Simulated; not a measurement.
# Tl2Tm, PBE: a self-consistent calculation at fixed positions

Program: an electronic-structure code (development build), plane waves with its own PAW datasets. The cell is a known structure type with other elements put in, then strained and with its atoms displaced. It was generated, and needn't be a real material.

## Input

Lengths are in Å, energies in eV and positions fractional. Keys for the starting density, mixing and convergence are left out.

```yaml
crystal:
  lattice:
    - [0.118912, 4.051641, -0.15149]
    - [3.946201, 0.118912, -0.094825]
    - [2.148303, 2.270191, -5.049663]
  atoms:
    - { symbol: Tl, position: [0.290416, 0.337291, 0.313696] }
    - { symbol: Tl, position: [0.633912, 0.693426, 0.657895] }
    - { symbol: Tm, position: [0.01521, 0.98537, 0.006463] }
kpoints:
  mp_grid: { grid: [5, 5, 4], shift: [0.5, 0.5, 0.0] }
magnetization:
  spin_polarized: false
scf:
  occupations: { method: fermi_dirac }
  lower_state_search: "off"
hamiltonian:
  pseudopotentials: { kind: paw }
  xc: pbe
basis:
  ecutwfc: 420
```

## Result

- Free energy: -35800.0091 eV per cell, -11933.3364 eV per atom (its zero depends on the PAW datasets)
- Energy extrapolated to zero smearing: -35799.8249 eV per cell
- Valence electrons: 49
- k-points at the start of the run: 51
- Spin: not polarised

Electrons near each atom are the smooth valence density's integral over a sphere (radii in Å: Tl 1.40, Tm 1.40). The spheres may overlap, only waves up to 11 Å⁻¹ are summed, and the values aren't ionic charges.

| Atom | Electrons |
|---|---|
| Tl 1 | 11.39 |
| Tl 2 | 11.40 |
| Tm 3 | 20.91 |

Long-wave Fourier components of the smooth valence density, as its integral over the cell times exp(-iG·r), in electrons:

| h k l | d, Å | Re | Im |
|---|---|---|---|
| 0 0 1 | 4.912 | 10.0 | -1.65 |
| 1 0 1 | 3.834 | 8.53 | -5.54 |
| 0 1 1 | 3.712 | 7.60 | 0.98 |
| 1 0 0 | 3.643 | 9.70 | -3.54 |
| 0 1 0 | 3.601 | 10.1 | 2.31 |
| 1 1 1 | 2.903 | 28.3 | 2.33 |
| 1 -1 0 | 2.743 | 26.4 | 1.29 |
| 1 0 2 | 2.639 | 25.1 | 2.17 |
| 1 1 2 | 2.598 | 10.6 | -2.48 |
| 0 1 2 | 2.575 | 25.6 | 1.08 |
| 0 1 -1 | 2.465 | 24.3 | -0.14 |
| 1 0 -1 | 2.458 | 24.4 | 0.82 |
| 0 0 2 | 2.456 | 8.02 | -2.18 |
| 1 -1 1 | 2.414 | 8.63 | -5.25 |

This state isn't known to be the ground state.
